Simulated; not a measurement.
# Sb8Ag16P, r2SCAN: a self-consistent calculation at fixed positions

Program: an electronic-structure code (development build), plane waves with its own PAW datasets. The cell is a crystal's, with a point defect. It was generated, and needn't be a real material.

## Input

Lengths are in Å, energies in eV and positions fractional. Keys for the starting density, mixing and convergence are left out.

```yaml
crystal:
  lattice:
    - [4.644797, -0.052242, -7.116722]
    - [-0.100959, 9.152675, 0.002261]
    - [4.525919, -0.048718, 7.040458]
  atoms:
    - { symbol: Sb, position: [0.256797, 0.120056, 0.99051] }
    - { symbol: Sb, position: [0.261242, 0.612202, 0.987101] }
    - { symbol: Sb, position: [0.758245, 0.128965, 0.483221] }
    - { symbol: Sb, position: [0.767025, 0.625753, 0.490522] }
    - { symbol: Sb, position: [0.23312, 0.374576, 0.508726] }
    - { symbol: Sb, position: [0.240763, 0.874961, 0.50852] }
    - { symbol: Sb, position: [0.742496, 0.378148, 0.016018] }
    - { symbol: Sb, position: [0.74684, 0.873481, 0.016199] }
    - { symbol: Ag, position: [0.372146, 0.121364, 0.368498] }
    - { symbol: Ag, position: [0.379209, 0.622344, 0.380461] }
    - { symbol: Ag, position: [0.883261, 0.117664, 0.878145] }
    - { symbol: Ag, position: [0.877089, 0.621431, 0.86546] }
    - { symbol: Ag, position: [0.122155, 0.369526, 0.125965] }
    - { symbol: Ag, position: [0.126838, 0.8827, 0.12238] }
    - { symbol: Ag, position: [0.624712, 0.372971, 0.622995] }
    - { symbol: Ag, position: [0.622284, 0.877225, 0.621275] }
    - { symbol: Ag, position: [0.454964, 0.123607, 0.793541] }
    - { symbol: Ag, position: [0.453494, 0.622805, 0.796507] }
    - { symbol: Ag, position: [0.962595, 0.121883, 0.293133] }
    - { symbol: Ag, position: [0.952844, 0.626446, 0.290038] }
    - { symbol: Ag, position: [0.039495, 0.378313, 0.709274] }
    - { symbol: Ag, position: [0.041033, 0.877374, 0.707208] }
    - { symbol: Ag, position: [0.543718, 0.378453, 0.209811] }
    - { symbol: Ag, position: [0.54958, 0.875962, 0.217204] }
    - { symbol: P, position: [0.579656, 0.581606, 0.08204] }
kpoints:
  mp_grid: { grid: [3, 2, 3], shift: [0.0, 0.0, 0.5] }
magnetization:
  spin_polarized: false
scf:
  occupations: { method: cold, width: 0.0463 }
  lower_state_search: "off"
hamiltonian:
  pseudopotentials: { kind: paw }
  xc: r2scan
total_charge: -1
basis:
  ecutwfc: 500
```

## Result

- Free energy: -174397.0016 eV per cell, -6975.8801 eV per atom (its zero depends on the PAW datasets)
- Energy extrapolated to zero smearing: -174396.9995 eV per cell
- Valence electrons: 430
- k-points at the start of the run: 10
- Spin: not polarised

Electrons near each atom are the smooth valence density's integral over a sphere (radii in Å: Sb 1.40, Ag 1.40, P 1.39). The spheres may overlap, only waves up to 11 Å⁻¹ are summed, and the values aren't ionic charges.

| Atom | Electrons |
|---|---|
| Sb 1 | 13.06 |
| Sb 2 | 13.13 |
| Sb 3 | 13.03 |
| Sb 4 | 13.05 |
| Sb 5 | 13.02 |
| Sb 6 | 13.03 |
| Sb 7 | 13.11 |
| Sb 8 | 13.03 |
| Ag 9 | 17.98 |
| Ag 10 | 17.97 |
| Ag 11 | 17.98 |
| Ag 12 | 17.98 |
| Ag 13 | 17.98 |
| Ag 14 | 17.98 |
| Ag 15 | 17.96 |
| Ag 16 | 17.96 |
| Ag 17 | 17.90 |
| Ag 18 | 18.17 |
| Ag 19 | 17.93 |
| Ag 20 | 17.96 |
| Ag 21 | 17.93 |
| Ag 22 | 17.92 |
| Ag 23 | 18.16 |
| Ag 24 | 17.93 |
| P 25 | 5.02 |

Long-wave Fourier components of the smooth valence density, as its integral over the cell times exp(-iG·r), in electrons:

| h k l | d, Å | Re | Im |
|---|---|---|---|
| 0 1 0 | 9.151 | -2.93 | 1.30 |
| 1 0 0 | 7.755 | -0.62 | 1.81 |
| 0 0 1 | 7.637 | 2.38 | -4.07 |
| 1 0 -1 | 7.078 | 49.6 | -3.55 |
| 1 -1 0 | 5.971 | 7.69 | -0.60 |
| 0 1 -1 | 5.917 | -1.72 | 0.60 |
| 1 1 0 | 5.862 | 0.71 | -6.00 |
| 0 1 1 | 5.812 | -3.23 | -1.15 |
| 1 -1 -1 | 5.599 | 6.72 | 4.57 |
| 1 1 -1 | 5.598 | 6.72 | -2.71 |
| 1 0 1 | 4.584 | 3.16 | 2.53 |
| 0 2 0 | 4.575 | 10.7 | -2.60 |
| 2 0 -1 | 4.224 | 5.95 | -2.79 |
| 1 0 -2 | 4.167 | -5.28 | -0.85 |

This state isn't known to be the ground state.
